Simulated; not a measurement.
# Se4Ni3, PBE +U with spin-orbit coupling: a self-consistent calculation at fixed positions

Program: an electronic-structure code (development build), plane waves with its own PAW datasets. The cell is a known structure type with other elements put in, at an estimated volume. It was generated, and needn't be a real material.

## Input

Lengths are in Å, energies in eV and positions fractional. Keys for the starting density, mixing and convergence are left out.

```yaml
crystal:
  lattice:
    - [0.0, 3.602386, 0.0]
    - [6.014176, -1.801193, 0.0]
    - [3.029686, 0.0, -5.393316]
  atoms:
    - { symbol: Se, position: [0.6181, 0.2362, 0.041] }
    - { symbol: Se, position: [0.3819, 0.7638, 0.959] }
    - { symbol: Se, position: [0.1346, 0.2692, 0.54] }
    - { symbol: Se, position: [0.8654, 0.7308, 0.46] }
    - { symbol: Ni, position: [0.5, 0.0, 0.5], spin: 2, spin_axis: [0.48976, 0.0, -0.87186] }
    - { symbol: Ni, position: [0.7567, 0.5134, 0.222], spin: 2, spin_axis: [0.48976, 0.0, -0.87186] }
    - { symbol: Ni, position: [0.2433, 0.4866, 0.778], spin: 2, spin_axis: [0.48976, 0.0, -0.87186] }
kpoints:
  mp_grid: { grid: [5, 4, 4], shift: [0.0, 0.0, 0.5] }
magnetization:
  noncollinear: true
  spin_orbit: true
scf:
  occupations: { method: fermi_dirac }
hamiltonian:
  pseudopotentials: { kind: paw_fr }
  xc: pbe
  hubbard:
    projectors: all-electron-ortho-atomic
    sites: [{ species: Ni, l: d, u_eff: 2.69 }]
basis:
  ecutwfc: 420
```

## Result

- Free energy: -39395.2197 eV per cell, -5627.8885 eV per atom (its zero depends on the PAW datasets)
- Energy extrapolated to zero smearing: -39395.1596 eV per cell
- Valence electrons: 118
- k-points at the start of the run: 40
- Spin: spinor wavefunctions
- Total spin moment of the cell: about (0.1, 0.0, -0.4) μB

Electrons near each atom are the smooth valence density's integral over a sphere (radii in Å: Se 1.40, Ni 1.38). The spheres may overlap, only waves up to 11 Å⁻¹ are summed, and the values aren't ionic charges. The spin moments are the program's own, under a smooth weight round each atom that overlaps its neighbours', so an atom can show some of a neighbour's spin and they needn't add up to the total.

| Atom | Electrons | Spin moment (x, y, z), μB |
|---|---|---|
| Se 1 | 15.06 | -0.01, 0.00, 0.01 |
| Se 2 | 15.06 | -0.01, 0.00, 0.01 |
| Se 3 | 15.07 | 0.00, 0.00, -0.01 |
| Se 4 | 15.07 | 0.00, 0.00, -0.01 |
| Ni 5 | 17.73 | -0.21, -0.07, 0.58 |
| Ni 6 | 17.86 | 0.17, 0.05, -0.48 |
| Ni 7 | 17.86 | 0.17, 0.05, -0.48 |

Eigenvalues of the Hubbard occupation matrices (spin and orbital together):

- Ni 5 3d: 0.58 0.63 0.90 0.93 0.95 0.96 0.97 0.97 0.97 0.98
- Ni 6 3d: 0.60 0.63 0.86 0.88 0.97 0.97 0.97 0.97 0.97 0.98
- Ni 7 3d: 0.60 0.63 0.86 0.88 0.97 0.97 0.97 0.97 0.97 0.98

Long-wave Fourier components of the smooth valence density, as its integral over the cell times exp(-iG·r), in electrons:

| h k l | d, Å | Re | Im |
|---|---|---|---|
| 0 0 1 | 5.393 | -10.6 | 0.00 |
| 0 1 1 | 5.262 | -13.9 | 0.00 |
| 0 1 0 | 5.244 | -17.0 | 0.00 |
| 1 0 0 | 3.407 | -14.9 | 0.00 |
| 1 -1 0 | 3.407 | -14.9 | 0.00 |
| 1 0 1 | 3.113 | 19.2 | 0.00 |
| 1 -1 -1 | 3.113 | 19.2 | 0.00 |
| 0 1 2 | 3.092 | 18.4 | 0.00 |
| 0 1 -1 | 3.080 | -16.3 | 0.00 |
| 0 2 1 | 3.007 | -15.9 | 0.00 |
| 0 0 2 | 2.697 | 23.9 | 0.00 |
| 1 0 -1 | 2.693 | -46.7 | 0.00 |
| 1 -1 1 | 2.693 | -46.7 | 0.00 |
| 1 1 1 | 2.660 | 21.8 | 0.00 |

This state isn't known to be the ground state.
